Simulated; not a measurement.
# Ge2Ni2P, r2SCAN: a self-consistent calculation at fixed positions

Program: an electronic-structure code (development build), plane waves with its own PAW datasets. The cell is a known structure type with other elements put in, then strained and with its atoms displaced. It was generated, and needn't be a real material.

## Input

Lengths are in Å, energies in eV and positions fractional. Keys for the starting density, mixing and convergence are left out.

```yaml
crystal:
  lattice:
    - [0.046251, 3.991648, 0.05722]
    - [4.049543, 0.046251, 0.02445]
    - [2.019499, 1.952492, -4.621108]
  atoms:
    - { symbol: Ge, position: [0.350203, 0.302456, 0.258464] }
    - { symbol: Ge, position: [0.599091, 0.605799, 0.736992] }
    - { symbol: Ni, position: [0.793824, 0.230537, 0.420363] }
    - { symbol: Ni, position: [0.208427, 0.722123, 0.501046] }
    - { symbol: P, position: [0.934206, 0.946603, 0.030626] }
kpoints:
  mp_grid: { grid: [5, 5, 4], shift: [0.0, 0.5, 0.5] }
magnetization:
  spin_polarized: false
scf:
  occupations: { method: fermi_dirac, width: 0.02 }
  lower_state_search: "off"
hamiltonian:
  pseudopotentials: { kind: paw }
  xc: r2scan
basis:
  ecutwfc: 500
```

## Result

- Free energy: -21053.4136 eV per cell, -4210.6827 eV per atom (its zero depends on the PAW datasets)
- Energy extrapolated to zero smearing: -21053.4118 eV per cell
- Valence electrons: 69
- k-points at the start of the run: 50
- Spin: not polarised

Electrons near each atom are the smooth valence density's integral over a sphere (radii in Å: Ge 1.40, Ni 1.38, P 1.39). The spheres may overlap, only waves up to 11 Å⁻¹ are summed, and the values aren't ionic charges.

| Atom | Electrons |
|---|---|
| Ge 1 | 13.63 |
| Ge 2 | 13.16 |
| Ni 3 | 18.11 |
| Ni 4 | 17.94 |
| P 5 | 4.07 |

Long-wave Fourier components of the smooth valence density, as its integral over the cell times exp(-iG·r), in electrons:

| h k l | d, Å | Re | Im |
|---|---|---|---|
| 0 0 1 | 4.660 | -28.2 | -8.14 |
| 0 1 0 | 3.729 | -10.4 | -2.86 |
| 1 0 0 | 3.706 | -4.86 | -1.50 |
| 0 1 1 | 3.698 | -19.6 | -7.18 |
| 1 0 1 | 3.631 | -11.8 | -1.99 |
| 1 1 1 | 2.875 | -6.65 | -0.94 |
| 1 -1 0 | 2.810 | -5.72 | 1.74 |
| 1 0 -1 | 2.486 | 1.63 | 5.53 |
| 0 1 -1 | 2.479 | 21.6 | 3.77 |
| 1 1 0 | 2.479 | 21.4 | 2.72 |
| 0 1 2 | 2.451 | 21.1 | 10.4 |
| 1 -1 -1 | 2.419 | 22.1 | -8.35 |
| 1 0 2 | 2.418 | 8.99 | -0.13 |
| 1 1 2 | 2.416 | 20.2 | 14.5 |

This state isn't known to be the ground state.
